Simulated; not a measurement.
# K2Fe4S6, PBE: a self-consistent calculation at fixed positions

Program: an electronic-structure code (development build), plane waves with its own PAW datasets. The cell matches entry 9000769 of the Crystallography Open Database, at 0.995 times its volume per atom.

## Input

Lengths are in Å, energies in eV and positions fractional. Keys for the starting density, mixing and convergence are left out.

```yaml
crystal:
  lattice:
    - [4.516387, 5.499621, 0.0]
    - [4.516387, -5.499621, 0.0]
    - [0.0, 0.0, -5.421261]
  atoms:
    - { symbol: K, position: [0.6699, 0.3301, 0.75] }
    - { symbol: K, position: [0.3301, 0.6699, 0.25] }
    - { symbol: Fe, position: [0.8502, 0.8502, 0.0] }
    - { symbol: Fe, position: [0.1498, 0.1498, 0.5] }
    - { symbol: Fe, position: [0.1498, 0.1498, 0.0] }
    - { symbol: Fe, position: [0.8502, 0.8502, 0.5] }
    - { symbol: S, position: [0.1191, 0.8809, 0.75] }
    - { symbol: S, position: [0.8809, 0.1191, 0.25] }
    - { symbol: S, position: [0.6033, 0.8315, 0.75] }
    - { symbol: S, position: [0.3967, 0.1685, 0.25] }
    - { symbol: S, position: [0.8315, 0.6033, 0.25] }
    - { symbol: S, position: [0.1685, 0.3967, 0.75] }
kpoints:
  mp_grid: { grid: [3, 3, 4], shift: [0.5, 0.5, 0.0] }
magnetization:
  spin_polarized: false
scf:
  occupations: { method: fermi_dirac }
  lower_state_search: "off"
hamiltonian:
  pseudopotentials: { kind: paw }
  xc: pbe
basis:
  ecutwfc: 420
```

## Result

- Free energy: -26417.1725 eV per cell, -2201.4310 eV per atom (its zero depends on the PAW datasets)
- Energy extrapolated to zero smearing: -26417.0190 eV per cell
- Valence electrons: 118
- k-points at the start of the run: 12
- Spin: not polarised

Electrons near each atom are the smooth valence density's integral over a sphere (radii in Å: K 1.40, Fe 1.40, S 1.32). The spheres may overlap, only waves up to 11 Å⁻¹ are summed, and the values aren't ionic charges.

| Atom | Electrons |
|---|---|
| K 1 | 7.80 |
| K 2 | 7.80 |
| Fe 3 | 16.01 |
| Fe 4 | 16.01 |
| Fe 5 | 16.01 |
| Fe 6 | 16.01 |
| S 7 | 5.41 |
| S 8 | 5.41 |
| S 9 | 5.36 |
| S 10 | 5.36 |
| S 11 | 5.36 |
| S 12 | 5.36 |

Long-wave Fourier components of the smooth valence density, as its integral over the cell times exp(-iG·r), in electrons:

| h k l | d, Å | Re | Im |
|---|---|---|---|
| 0 1 0 | 6.981 | 31.9 | 0.00 |
| 1 0 0 | 6.981 | 31.9 | 0.00 |
| 1 -1 0 | 5.500 | 52.6 | 0.00 |
| 1 1 0 | 4.516 | -10.6 | 0.00 |
| 0 1 1 | 4.282 | 3.73 | 0.00 |
| 0 1 -1 | 4.282 | -3.73 | 0.00 |
| 1 0 1 | 4.282 | -3.73 | 0.00 |
| 1 0 -1 | 4.282 | 3.73 | 0.00 |
| 1 -1 1 | 3.861 | 2.93 | 0.00 |
| 1 -1 -1 | 3.861 | -2.93 | 0.00 |
| 0 2 0 | 3.490 | -22.3 | 0.00 |
| 2 0 0 | 3.490 | -22.3 | 0.00 |
| 1 -2 0 | 3.397 | 37.2 | 0.00 |
| 2 -1 0 | 3.397 | 37.2 | 0.00 |

This state isn't known to be the ground state.
